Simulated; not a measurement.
# SbCl6Rb2, a composed functional: a self-consistent calculation at fixed positions

Program: an electronic-structure code (development build), plane waves with its own PAW datasets. The cell is strained, with displaced atoms. It was generated, and needn't be a real material.

## Input

Lengths are in Å, energies in eV and positions fractional. Keys for the starting density, mixing and convergence are left out.

```yaml
crystal:
  lattice:
    - [0.01124, 5.225032, 5.244088]
    - [5.25857, -0.005591, 5.260918]
    - [5.257528, 5.240821, -0.00455]
  atoms:
    - { symbol: Sb, position: [0.007511, 0.021707, 0.999623] }
    - { symbol: Cl, position: [0.764114, 0.244365, 0.250055] }
    - { symbol: Cl, position: [0.242648, 0.7408, 0.253847] }
    - { symbol: Cl, position: [0.23519, 0.750585, 0.769754] }
    - { symbol: Cl, position: [0.75438, 0.238221, 0.760781] }
    - { symbol: Cl, position: [0.227904, 0.236738, 0.758791] }
    - { symbol: Cl, position: [0.76015, 0.749691, 0.240679] }
    - { symbol: Rb, position: [0.246274, 0.239454, 0.277061] }
    - { symbol: Rb, position: [0.765796, 0.767259, 0.74243] }
kpoints:
  mp_grid: { grid: [2, 2, 2], shift: [0, 0, 0] }
magnetization:
  spin_polarized: false
scf:
  occupations: { method: gaussian, width: 0.1545 }
hamiltonian:
  pseudopotentials: { kind: paw }
  xc:
    exchange: pbe
    correlation: pbe
    exx: { coeff: 0.49, omega: 0.266 }
basis:
  ecutwfc: 420
```

## Result

The hybrid ran on the mesh above. Its free energy and density were then corrected to a 3×3×3 mesh, by adding the change that a PBE run showed between the two meshes.

- Free energy: -19533.4049 eV per cell, -2170.3783 eV per atom (its zero depends on the PAW datasets)
- Valence electrons: 75
- k-points at the start of the run: 8
- Spin: not polarised

Electrons near each atom are the smooth valence density's integral over a sphere (radii in Å: Sb 1.40, Cl 1.28, Rb 1.40). The spheres may overlap, only waves up to 11 Å⁻¹ are summed, and the values aren't ionic charges.

| Atom | Electrons |
|---|---|
| Sb 1 | 12.88 |
| Cl 2 | 6.22 |
| Cl 3 | 6.20 |
| Cl 4 | 6.19 |
| Cl 5 | 6.20 |
| Cl 6 | 6.29 |
| Cl 7 | 6.18 |
| Rb 8 | 7.43 |
| Rb 9 | 7.43 |

Long-wave Fourier components of the smooth valence density, as its integral over the cell times exp(-iG·r), in electrons:

| h k l | d, Å | Re | Im |
|---|---|---|---|
| 0 1 0 | 6.068 | 14.5 | -1.45 |
| 0 0 1 | 6.067 | 12.7 | -0.02 |
| 1 1 1 | 6.060 | 13.3 | -1.82 |
| 1 0 0 | 6.043 | 16.1 | -0.46 |
| 1 1 0 | 5.255 | 10.1 | -1.24 |
| 0 1 1 | 5.252 | 10.0 | 0.75 |
| 1 0 1 | 5.236 | 10.1 | 0.95 |
| 1 2 1 | 3.719 | 10.8 | -4.64 |
| 0 1 -1 | 3.716 | 11.2 | -1.67 |
| 1 1 2 | 3.712 | 11.1 | -1.84 |
| 1 0 -1 | 3.711 | 11.5 | -0.65 |
| 1 -1 0 | 3.704 | 11.4 | 1.32 |
| 2 1 1 | 3.701 | 11.2 | -5.70 |
| 1 2 0 | 3.173 | 4.59 | -2.88 |

This state isn't known to be the ground state.
